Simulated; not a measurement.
# Pd2InF, PBE: a self-consistent calculation at fixed positions

Program: an electronic-structure code (development build), plane waves with its own PAW datasets. The cell is disordered. It was generated, and needn't be a real material.

## Input

Lengths are in Å, energies in eV and positions fractional. Keys for the starting density, mixing and convergence are left out.

```yaml
crystal:
  lattice:
    - [3.325289, 0.533548, 0.963389]
    - [0.549643, 4.823698, -0.151027]
    - [0.4274, -0.526472, 4.311502]
  atoms:
    - { symbol: Pd, position: [0.068307, 0.585264, 0.232067] }
    - { symbol: Pd, position: [0.612629, 0.867197, 0.904563] }
    - { symbol: In, position: [0.152653, 0.158265, 0.579724] }
    - { symbol: F, position: [0.354634, 0.553553, 0.681363] }
kpoints:
  mp_grid: { grid: [6, 4, 5], shift: [0.5, 0.0, 0.5] }
magnetization:
  spin_polarized: true
scf:
  occupations: { method: cold, width: 0.2661 }
hamiltonian:
  pseudopotentials: { kind: paw }
  xc: pbe
basis:
  ecutwfc: 420
```

## Result

- Free energy: -20350.5385 eV per cell, -5087.6346 eV per atom (its zero depends on the PAW datasets)
- Energy extrapolated to zero smearing: -20350.5625 eV per cell
- Valence electrons: 56
- k-points at the start of the run: 60
- Spin: collinear, with every site's spin moment under 0.01 μB

Electrons near each atom are the smooth valence density's integral over a sphere (radii in Å: Pd 1.40, In 1.40, F 0.96). The spheres may overlap, only waves up to 11 Å⁻¹ are summed, and the values aren't ionic charges.

| Atom | Electrons |
|---|---|
| Pd 1 | 17.19 |
| Pd 2 | 17.29 |
| In 3 | 11.42 |
| F 4 | 6.70 |

Long-wave Fourier components of the smooth valence density, as its integral over the cell times exp(-iG·r), in electrons:

| h k l | d, Å | Re | Im |
|---|---|---|---|
| 0 1 0 | 4.555 | -3.19 | 12.2 |
| 0 0 1 | 3.966 | 2.46 | 3.83 |
| 0 1 -1 | 3.446 | 1.38 | 0.73 |
| 1 0 1 | 3.125 | -11.2 | -3.64 |
| 1 0 0 | 3.112 | 2.88 | -7.90 |
| 1 1 0 | 3.070 | -16.8 | 4.13 |
| 1 1 1 | 2.744 | 1.03 | 7.08 |
| 0 1 1 | 2.679 | 5.83 | 21.8 |
| 1 -1 1 | 2.437 | -17.9 | 19.4 |
| 0 2 0 | 2.277 | 4.69 | -6.94 |
| 1 -1 0 | 2.254 | -1.93 | 12.2 |
| 0 2 -1 | 2.229 | 7.77 | 14.2 |
| 1 2 0 | 2.206 | -13.9 | -17.6 |
| 1 1 -1 | 2.200 | -15.0 | 0.87 |

This state isn't known to be the ground state.
